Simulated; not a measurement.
# Be3F6, PBE: a self-consistent calculation at fixed positions

Program: an electronic-structure code (development build), plane waves with its own PAW datasets. The cell is disordered. It was generated, and needn't be a real material.

## Input

Lengths are in Å, energies in eV and positions fractional. Keys for the starting density, mixing and convergence are left out.

```yaml
crystal:
  lattice:
    - [4.445617, 0.109392, -0.546729]
    - [0.04603, 4.685478, -1.34251]
    - [-0.17244, -0.008306, 5.327002]
  atoms:
    - { symbol: Be, position: [0.697265, 0.556953, 0.781256] }
    - { symbol: Be, position: [0.141869, 0.649021, 0.521292] }
    - { symbol: Be, position: [0.544153, 0.824569, 0.265818] }
    - { symbol: F, position: [0.129714, 0.946073, 0.970205] }
    - { symbol: F, position: [0.799272, 0.052248, 0.694421] }
    - { symbol: F, position: [0.847534, 0.230472, 0.300461] }
    - { symbol: F, position: [0.09934, 0.390188, 0.062421] }
    - { symbol: F, position: [0.277274, 0.150241, 0.592583] }
    - { symbol: F, position: [0.50843, 0.186518, 0.975958] }
kpoints:
  mp_grid: { grid: [4, 4, 4], shift: [0.5, 0.0, 0.5] }
magnetization:
  spin_polarized: false
scf:
  occupations: { method: fermi_dirac }
  lower_state_search: "off"
hamiltonian:
  pseudopotentials: { kind: paw }
  xc: pbe
basis:
  ecutwfc: 420
```

## Result

- Free energy: -5111.8959 eV per cell, -567.9884 eV per atom (its zero depends on the PAW datasets)
- Energy extrapolated to zero smearing: -5111.7662 eV per cell
- Valence electrons: 48
- k-points at the start of the run: 32
- Spin: not polarised

Electrons near each atom are the smooth valence density's integral over a sphere (radii in Å: Be 1.31, F 0.96). The spheres may overlap, only waves up to 11 Å⁻¹ are summed, and the values aren't ionic charges.

| Atom | Electrons |
|---|---|
| Be 1 | 0.87 |
| Be 2 | 0.91 |
| Be 3 | 0.85 |
| F 4 | 6.51 |
| F 5 | 6.54 |
| F 6 | 6.50 |
| F 7 | 6.50 |
| F 8 | 6.51 |
| F 9 | 6.45 |

Long-wave Fourier components of the smooth valence density, as its integral over the cell times exp(-iG·r), in electrons:

| h k l | d, Å | Re | Im |
|---|---|---|---|
| 0 0 1 | 5.070 | 8.14 | 3.31 |
| 0 1 0 | 4.682 | 13.2 | -19.5 |
| 1 0 0 | 4.426 | 7.06 | -2.70 |
| 0 1 -1 | 4.025 | 0.62 | -9.93 |
| 1 0 -1 | 3.596 | -0.09 | -1.50 |
| 1 1 0 | 3.257 | 0.71 | 1.46 |
| 1 1 -1 | 3.199 | 5.10 | 4.70 |
| 1 -1 0 | 3.177 | -2.15 | 0.74 |
| 1 0 1 | 3.122 | 3.19 | -8.69 |
| 0 1 1 | 3.052 | -3.35 | 8.02 |
| 1 -1 1 | 2.797 | 1.18 | 1.79 |
| 1 -1 -1 | 2.598 | -6.93 | -10.3 |
| 0 0 2 | 2.535 | 6.87 | -4.96 |
| 0 1 -2 | 2.535 | 3.69 | -1.02 |

This state isn't known to be the ground state.
